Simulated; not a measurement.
# Sn4Nb10Si2, r2SCAN: a self-consistent calculation at fixed positions

Program: an electronic-structure code (development build), plane waves with its own PAW datasets. The cell is strained, with displaced atoms. It was generated, and needn't be a real material.

## Input

Lengths are in Å, energies in eV and positions fractional. Keys for the starting density, mixing and convergence are left out.

```yaml
crystal:
  lattice:
    - [0.068537, -0.025551, 5.124516]
    - [5.461895, -5.344172, 2.658772]
    - [5.291306, 5.24212, -2.518163]
  atoms:
    - { symbol: Sn, position: [0.685396, 0.494909, 0.82146] }
    - { symbol: Sn, position: [0.186139, 0.153316, 0.508435] }
    - { symbol: Sn, position: [0.343155, 0.51687, 0.16898] }
    - { symbol: Sn, position: [0.830187, 0.825141, 0.498506] }
    - { symbol: Nb, position: [0.210312, 0.884364, 0.305426] }
    - { symbol: Nb, position: [0.022586, 0.710184, 0.866101] }
    - { symbol: Nb, position: [0.746038, 0.155663, 0.696688] }
    - { symbol: Nb, position: [0.888697, 0.310834, 0.137542] }
    - { symbol: Nb, position: [0.263847, 0.313188, 0.908961] }
    - { symbol: Nb, position: [0.413589, 0.865282, 0.716705] }
    - { symbol: Nb, position: [0.712259, 0.750994, 0.14296] }
    - { symbol: Nb, position: [0.546613, 0.129125, 0.301233] }
    - { symbol: Nb, position: [0.760169, 0.520777, 0.540246] }
    - { symbol: Nb, position: [0.23889, 0.525793, 0.47107] }
    - { symbol: Si, position: [0.28525, 0.989997, 0.014887] }
    - { symbol: Si, position: [0.747993, 0.984368, 0.030399] }
kpoints:
  mp_grid: { grid: [4, 3, 3], shift: [0.5, 0.5, 0.5] }
magnetization:
  spin_polarized: false
scf:
  occupations: { method: fermi_dirac, width: 0.044 }
  lower_state_search: "off"
hamiltonian:
  pseudopotentials: { kind: paw }
  xc: r2scan
basis:
  ecutwfc: 500
```

## Result

- Free energy: -71068.3283 eV per cell, -4441.7705 eV per atom (its zero depends on the PAW datasets)
- Energy extrapolated to zero smearing: -71068.2952 eV per cell
- Valence electrons: 194
- k-points at the start of the run: 18
- Spin: not polarised

Electrons near each atom are the smooth valence density's integral over a sphere (radii in Å: Sn 1.40, Nb 1.40, Si 1.40). The spheres may overlap, only waves up to 11 Å⁻¹ are summed, and the values aren't ionic charges.

| Atom | Electrons |
|---|---|
| Sn 1 | 12.86 |
| Sn 2 | 12.69 |
| Sn 3 | 12.78 |
| Sn 4 | 12.79 |
| Nb 5 | 11.47 |
| Nb 6 | 11.40 |
| Nb 7 | 11.20 |
| Nb 8 | 11.23 |
| Nb 9 | 11.37 |
| Nb 10 | 11.36 |
| Nb 11 | 11.68 |
| Nb 12 | 11.40 |
| Nb 13 | 11.69 |
| Nb 14 | 11.56 |
| Si 15 | 3.88 |
| Si 16 | 4.04 |

Long-wave Fourier components of the smooth valence density, as its integral over the cell times exp(-iG·r), in electrons:

| h k l | d, Å | Re | Im |
|---|---|---|---|
| 0 1 0 | 7.605 | -9.43 | 5.50 |
| 0 0 1 | 7.462 | -11.4 | -1.81 |
| 0 1 1 | 5.374 | -12.4 | -7.52 |
| 0 1 -1 | 5.279 | -13.1 | 1.88 |
| 1 1 0 | 4.673 | -8.35 | 0.52 |
| 1 1 -1 | 4.627 | -7.89 | 2.52 |
| 1 0 0 | 4.592 | -1.65 | 3.24 |
| 1 0 -1 | 4.578 | 9.20 | -1.06 |
| 0 2 0 | 3.803 | -1.65 | 1.53 |
| 0 0 2 | 3.731 | -1.19 | -2.34 |
| 1 2 0 | 3.563 | -14.0 | -5.63 |
| 1 2 -1 | 3.529 | 7.24 | -7.52 |
| 1 1 1 | 3.518 | 11.0 | 0.86 |
| 1 0 1 | 3.470 | -13.6 | 3.59 |

This state isn't known to be the ground state.
